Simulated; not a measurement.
# O6PtNa2H6, PBE: a self-consistent calculation at fixed positions

Program: an electronic-structure code (development build), plane waves with its own PAW datasets. The cell is strained, with displaced atoms. It was generated, and needn't be a real material.

## Input

Lengths are in Å, energies in eV and positions fractional. Keys for the starting density, mixing and convergence are left out.

```yaml
crystal:
  lattice:
    - [2.942826, 4.996895, -0.033338]
    - [-2.920076, 4.983761, -0.048434]
    - [0.01231, -0.038499, 4.648032]
  atoms:
    - { symbol: O, position: [0.296806, 0.731324, 0.258894] }
    - { symbol: O, position: [0.974529, 0.294751, 0.244925] }
    - { symbol: O, position: [0.726163, 0.977385, 0.267778] }
    - { symbol: O, position: [0.699454, 0.269625, 0.752765] }
    - { symbol: O, position: [0.026413, 0.699701, 0.745453] }
    - { symbol: O, position: [0.280056, 0.019091, 0.736847] }
    - { symbol: Pt, position: [0.993377, 0.993187, 4.0e-05] }
    - { symbol: Na, position: [0.321457, 0.327618, 0.997765] }
    - { symbol: Na, position: [0.655145, 0.672474, 0.010734] }
    - { symbol: H, position: [0.340872, 0.806614, 0.396851] }
    - { symbol: H, position: [0.850047, 0.349858, 0.403223] }
    - { symbol: H, position: [0.811094, 0.839954, 0.400729] }
    - { symbol: H, position: [0.655496, 0.198187, 0.589554] }
    - { symbol: H, position: [0.154698, 0.658827, 0.60007] }
    - { symbol: H, position: [0.197854, 0.142086, 0.593682] }
kpoints:
  mp_grid: { grid: [4, 4, 4], shift: [0.0, 0.0, 0.0] }
magnetization:
  spin_polarized: false
scf:
  occupations: { method: tetrahedron }
  lower_state_search: "off"
hamiltonian:
  pseudopotentials: { kind: paw }
  xc: pbe
basis:
  ecutwfc: 420
```

## Result

- Free energy: -18996.2547 eV per cell, -1266.4170 eV per atom (its zero depends on the PAW datasets)
- Valence electrons: 78
- k-points at the start of the run: 36
- Spin: not polarised

Electrons near each atom are the smooth valence density's integral over a sphere (radii in Å: O 0.95, Pt 1.40, Na 1.40, H 0.66). The spheres may overlap, only waves up to 11 Å⁻¹ are summed, and the values aren't ionic charges.

| Atom | Electrons |
|---|---|
| O 1 | 5.94 |
| O 2 | 5.85 |
| O 3 | 5.87 |
| O 4 | 5.86 |
| O 5 | 5.89 |
| O 6 | 5.86 |
| Pt 7 | 17.31 |
| Na 8 | 8.45 |
| Na 9 | 8.44 |
| H 10 | 1.36 |
| H 11 | 1.05 |
| H 12 | 1.14 |
| H 13 | 1.12 |
| H 14 | 1.11 |
| H 15 | 1.19 |

Long-wave Fourier components of the smooth valence density, as its integral over the cell times exp(-iG·r), in electrons:

| h k l | d, Å | Re | Im |
|---|---|---|---|
| 1 0 0 | 5.065 | 13.1 | -0.07 |
| 0 1 0 | 5.045 | 14.1 | 0.76 |
| 1 1 0 | 4.990 | 12.9 | 0.65 |
| 0 0 1 | 4.647 | 24.8 | -0.42 |
| 0 1 -1 | 3.440 | 1.17 | -0.20 |
| 1 0 -1 | 3.431 | 1.73 | 0.31 |
| 1 1 -1 | 3.429 | 7.32 | 0.19 |
| 1 0 1 | 3.418 | 7.56 | 0.13 |
| 0 1 1 | 3.396 | 6.63 | -0.15 |
| 1 1 1 | 3.373 | 0.63 | 0.05 |
| 1 -1 0 | 2.931 | 10.1 | 0.82 |
| 2 1 0 | 2.899 | 10.4 | 3.29 |
| 1 2 0 | 2.888 | 11.1 | 2.00 |
| 2 0 0 | 2.533 | -4.92 | -0.01 |

This state isn't known to be the ground state.
